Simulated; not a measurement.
# Cd2Cr4O8, PBE: a self-consistent calculation at fixed positions

Program: an electronic-structure code (development build), plane waves with its own PAW datasets. The cell matches entry 9012052 of the Crystallography Open Database, at 1.012 times its volume per atom.

## Input

Lengths are in Å, energies in eV and positions fractional. Keys for the starting density, mixing and convergence are left out.

```yaml
crystal:
  lattice:
    - [0.0, 4.31547376, 4.31547376]
    - [4.31547376, 0.0, 4.31547376]
    - [4.31547376, 4.31547376, 0.0]
  atoms:
    - { symbol: Cd, position: [0.0, 0.0, 0.0] }
    - { symbol: Cd, position: [0.25, 0.25, 0.25] }
    - { symbol: Cr, position: [0.625, 0.625, 0.625], spin: 3.0 }
    - { symbol: Cr, position: [0.125, 0.625, 0.625], spin: -3.0 }
    - { symbol: Cr, position: [0.625, 0.625, 0.125], spin: 3.0 }
    - { symbol: Cr, position: [0.625, 0.125, 0.625], spin: -3.0 }
    - { symbol: O, position: [0.3896, 0.3896, 0.3896] }
    - { symbol: O, position: [0.4188, 0.8604, 0.8604] }
    - { symbol: O, position: [0.3896, 0.3896, 0.8312] }
    - { symbol: O, position: [0.8604, 0.4188, 0.8604] }
    - { symbol: O, position: [0.8312, 0.3896, 0.3896] }
    - { symbol: O, position: [0.8604, 0.8604, 0.8604] }
    - { symbol: O, position: [0.3896, 0.8312, 0.3896] }
    - { symbol: O, position: [0.8604, 0.8604, 0.4188] }
kpoints:
  mp_grid: { grid: [4, 4, 4], shift: [0.0, 0.0, 0.0] }
magnetization:
  spin_polarized: true
scf:
  occupations: { method: fermi_dirac }
hamiltonian:
  pseudopotentials: { kind: paw }
  xc: pbe
basis:
  ecutwfc: 420
```

## Result

- Free energy: -34563.4101 eV per cell, -2468.8150 eV per atom (its zero depends on the PAW datasets)
- Energy extrapolated to zero smearing: -34563.4098 eV per cell
- Valence electrons: 144
- k-points at the start of the run: 18
- Spin: collinear
- Total spin moment of the cell: about 0.0 μB

Electrons near each atom are the smooth valence density's integral over a sphere (radii in Å: Cd 1.40, Cr 1.40, O 0.95). The spheres may overlap, only waves up to 11 Å⁻¹ are summed, and the values aren't ionic charges. The spin moments are the program's own, from other spheres that don't overlap.

| Atom | Electrons | Spin moment, μB |
|---|---|---|
| Cd 1 | 19.05 | 0.00 |
| Cd 2 | 19.05 | 0.00 |
| Cr 3 | 13.78 | 2.41 |
| Cr 4 | 13.78 | -2.41 |
| Cr 5 | 13.78 | 2.41 |
| Cr 6 | 13.78 | -2.41 |
| O 7 | 5.72 | 0.00 |
| O 8 | 5.72 | 0.00 |
| O 9 | 5.72 | 0.00 |
| O 10 | 5.72 | 0.00 |
| O 11 | 5.72 | 0.00 |
| O 12 | 5.72 | 0.00 |
| O 13 | 5.72 | 0.00 |
| O 14 | 5.72 | 0.00 |

Long-wave Fourier components of the smooth valence density, as its integral over the cell times exp(-iG·r), in electrons:

| h k l | d, Å | Re | Im |
|---|---|---|---|
| 0 0 1 | 4.983 | -3.86 | 3.86 |
| 0 1 0 | 4.983 | -3.86 | 3.86 |
| 1 0 0 | 4.983 | -3.86 | 3.86 |
| 1 1 1 | 4.983 | -3.86 | -3.86 |
| 1 2 1 | 3.051 | 28.4 | 0.00 |
| 2 1 1 | 3.051 | 28.4 | 0.00 |
| 0 1 -1 | 3.051 | 28.4 | 0.00 |
| 1 0 -1 | 3.051 | 28.4 | 0.00 |
| 1 1 2 | 3.051 | 28.4 | 0.00 |
| 1 -1 0 | 3.051 | 28.4 | 0.00 |
| 0 1 2 | 2.602 | 23.0 | 23.0 |
| 0 2 1 | 2.602 | 23.0 | 23.0 |
| 1 0 2 | 2.602 | 23.0 | 23.0 |
| 1 1 -1 | 2.602 | 23.0 | -23.0 |

This state isn't known to be the ground state.
